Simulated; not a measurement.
# SeC3O3, a composed functional: a self-consistent calculation at fixed positions

Program: an electronic-structure code (development build), plane waves with its own PAW datasets. The system is an isolated atom, molecule or cluster in a periodic box.

## Input

Lengths are in Å, energies in eV and positions fractional. Keys for the starting density, mixing and convergence are left out.

```yaml
crystal:
  lattice:
    - [12.336004, 0.0, 0.0]
    - [0.0, 12.012214, 0.0]
    - [0.0, 0.0, 10.155614]
  atoms:
    - { symbol: Se, position: [0.553066683, 0.580818462, 0.609156822] }
    - { symbol: C, position: [0.625018418, 0.6379155, 0.467912996] }
    - { symbol: O, position: [0.678238394, 0.669565304, 0.390843178] }
    - { symbol: C, position: [0.556008195, 0.427061468, 0.581250535] }
    - { symbol: O, position: [0.554108143, 0.330434696, 0.571147027] }
    - { symbol: C, position: [0.41174473, 0.618212282, 0.5809245] }
    - { symbol: O, position: [0.321761606, 0.659406768, 0.573187274] }
kpoints:
  mp_grid: { grid: [1, 1, 1], shift: [0.0, 0.0, 0.0] }
magnetization:
  spin_polarized: false
scf:
  occupations: { method: fermi_dirac }
  lower_state_search: "off"
hamiltonian:
  pseudopotentials: { kind: paw }
  xc: { exchange: { b88: 0.24, slater: 0.76 }, correlation: pbesol }
basis:
  ecutwfc: 420
```

## Result

- Free energy: -7755.8738 eV per cell, -1107.9820 eV per atom (its zero depends on the PAW datasets)
- Energy extrapolated to zero smearing: -7755.7357 eV per cell
- Valence electrons: 46
- k-points at the start of the run: 1
- Spin: not polarised

Electrons near each atom are the smooth valence density's integral over a sphere (radii in Å: Se 1.40, C 1.06, O 0.95). The spheres may overlap, only waves up to 11 Å⁻¹ are summed, and the values aren't ionic charges.

| Atom | Electrons |
|---|---|
| Se 1 | 15.89 |
| C 2 | 5.33 |
| O 3 | 6.08 |
| C 4 | 4.87 |
| O 5 | 5.92 |
| C 6 | 4.65 |
| O 7 | 5.82 |

Long-wave Fourier components of the smooth valence density, as its integral over the cell times exp(-iG·r), in electrons:

| h k l | d, Å | Re | Im |
|---|---|---|---|
| 1 0 0 | 12.336 | -34.9 | 8.94 |
| 0 1 0 | 12.012 | -31.0 | 16.3 |
| 0 0 1 | 10.156 | -37.2 | 14.1 |
| 1 1 0 | 8.606 | 23.7 | -15.3 |
| 1 -1 0 | 8.606 | 25.5 | 2.71 |
| 1 0 1 | 7.840 | 30.6 | -20.2 |
| 1 0 -1 | 7.840 | 25.5 | 6.74 |
| 0 1 1 | 7.755 | 23.6 | -24.2 |
| 0 1 -1 | 7.755 | 26.0 | -1.24 |
| 1 1 1 | 6.566 | -18.1 | 27.5 |
| 1 1 -1 | 6.566 | -20.9 | -4.40 |
| 1 -1 1 | 6.566 | -21.6 | 3.46 |
| 1 -1 -1 | 6.566 | -17.8 | -7.51 |
| 2 0 0 | 6.168 | 12.7 | -14.8 |

This state isn't known to be the ground state.
